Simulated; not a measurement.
# Hf2H, PBE: a self-consistent calculation at fixed positions

Program: an electronic-structure code (development build), plane waves with its own PAW datasets. The cell is a known structure type with other elements put in, at an estimated volume. It was generated, and needn't be a real material.

## Input

Lengths are in Å, energies in eV and positions fractional. Keys for the starting density, mixing and convergence are left out.

```yaml
crystal:
  lattice:
    - [0.0, 2.949487, 0.0]
    - [2.949487, 0.0, 0.0]
    - [1.474743, 1.474743, -5.297418]
  atoms:
    - { symbol: Hf, position: [0.34, 0.34, 0.32] }
    - { symbol: Hf, position: [0.66, 0.66, 0.68] }
    - { symbol: H, position: [0.0, 0.0, 0.0] }
kpoints:
  mp_grid: { grid: [6, 6, 4], shift: [0.0, 0.0, 0.5] }
magnetization:
  spin_polarized: false
scf:
  occupations: { method: methfessel_paxton, width: 0.0112 }
  lower_state_search: "off"
hamiltonian:
  pseudopotentials: { kind: paw }
  xc: pbe
basis:
  ecutwfc: 420
```

## Result

- Free energy: -31457.2603 eV per cell, -10485.7534 eV per atom (its zero depends on the PAW datasets)
- Energy extrapolated to zero smearing: -31457.2602 eV per cell
- Valence electrons: 53
- k-points at the start of the run: 42
- Spin: not polarised

Electrons near each atom are the smooth valence density's integral over a sphere (radii in Å: Hf 1.40, H 0.66). The spheres may overlap, only waves up to 11 Å⁻¹ are summed, and the values aren't ionic charges.

| Atom | Electrons |
|---|---|
| Hf 1 | 24.31 |
| Hf 2 | 24.31 |
| H 3 | 0.55 |

Long-wave Fourier components of the smooth valence density, as its integral over the cell times exp(-iG·r), in electrons:

| h k l | d, Å | Re | Im |
|---|---|---|---|
| 0 0 1 | 5.297 | -18.4 | 0.00 |
| 0 1 1 | 2.841 | -17.3 | 0.00 |
| 1 0 1 | 2.841 | -17.3 | 0.00 |
| 0 1 0 | 2.841 | -17.3 | 0.00 |
| 1 0 0 | 2.841 | -17.3 | 0.00 |
| 0 0 2 | 2.649 | -19.5 | 0.00 |
| 0 1 2 | 2.264 | 28.0 | 0.00 |
| 1 0 2 | 2.264 | 28.0 | 0.00 |
| 0 1 -1 | 2.264 | 28.0 | 0.00 |
| 1 0 -1 | 2.264 | 28.0 | 0.00 |
| 1 -1 0 | 2.086 | 25.9 | 0.00 |
| 1 1 1 | 2.086 | 25.9 | 0.00 |
| 1 -1 1 | 1.941 | -9.46 | 0.00 |
| 1 -1 -1 | 1.941 | -9.46 | 0.00 |

This state isn't known to be the ground state.
